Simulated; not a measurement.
# Ge2OCu2Pb2, r2SCAN: a self-consistent calculation at fixed positions

Program: an electronic-structure code (development build), plane waves with its own PAW datasets. The cell is a known structure type with other elements put in, then strained and with its atoms displaced. It was generated, and needn't be a real material.

## Input

Lengths are in Å, energies in eV and positions fractional. Keys for the starting density, mixing and convergence are left out.

```yaml
crystal:
  lattice:
    - [2.630612, 4.469278, 0.039468]
    - [-2.418054, 4.346558, 0.064018]
    - [-0.033097, 0.080548, 6.722758]
  atoms:
    - { symbol: Ge, position: [0.996249, 0.999699, 0.28676] }
    - { symbol: Ge, position: [0.995078, 0.015335, 0.717037] }
    - { symbol: O, position: [0.008174, 0.019438, 0.507357] }
    - { symbol: Cu, position: [0.330491, 0.331319, 0.487891] }
    - { symbol: Cu, position: [0.677865, 0.66431, 0.501571] }
    - { symbol: Pb, position: [0.347608, 0.317839, 0.999148] }
    - { symbol: Pb, position: [0.663157, 0.671312, 0.001434] }
kpoints:
  mp_grid: { grid: [4, 4, 3], shift: [0.0, 0.5, 0.5] }
magnetization:
  spin_polarized: false
scf:
  occupations: { method: fermi_dirac, width: 0.1205 }
  lower_state_search: "off"
hamiltonian:
  pseudopotentials: { kind: paw }
  xc: r2scan
basis:
  ecutwfc: 500
```

## Result

- Free energy: -46267.7221 eV per cell, -6609.6746 eV per atom (its zero depends on the PAW datasets)
- Energy extrapolated to zero smearing: -46267.6653 eV per cell
- Valence electrons: 100
- k-points at the start of the run: 24
- Spin: not polarised

Electrons near each atom are the smooth valence density's integral over a sphere (radii in Å: Ge 1.40, O 0.95, Cu 1.40, Pb 1.40). The spheres may overlap, only waves up to 11 Å⁻¹ are summed, and the values aren't ionic charges.

| Atom | Electrons |
|---|---|
| Ge 1 | 14.27 |
| Ge 2 | 14.75 |
| O 3 | 6.55 |
| Cu 4 | 18.10 |
| Cu 5 | 18.11 |
| Pb 6 | 12.02 |
| Pb 7 | 12.03 |

Long-wave Fourier components of the smooth valence density, as its integral over the cell times exp(-iG·r), in electrons:

| h k l | d, Å | Re | Im |
|---|---|---|---|
| 0 0 1 | 6.721 | -22.6 | -0.91 |
| 1 0 0 | 4.472 | 1.58 | 1.15 |
| 1 1 0 | 4.403 | -0.20 | -1.10 |
| 0 1 0 | 4.288 | 2.27 | -2.20 |
| 1 0 1 | 3.728 | -5.87 | 0.84 |
| 1 1 1 | 3.724 | 0.55 | 1.55 |
| 1 0 -1 | 3.718 | -3.54 | -0.78 |
| 0 1 1 | 3.650 | -1.48 | 1.45 |
| 1 1 -1 | 3.643 | -3.42 | -0.10 |
| 0 1 -1 | 3.581 | -1.36 | -0.07 |
| 0 0 2 | 3.361 | 33.1 | 1.99 |
| 1 1 2 | 2.703 | -36.4 | -1.27 |
| 1 0 2 | 2.690 | -29.9 | -0.83 |
| 1 0 -2 | 2.683 | -34.3 | 0.91 |

This state isn't known to be the ground state.
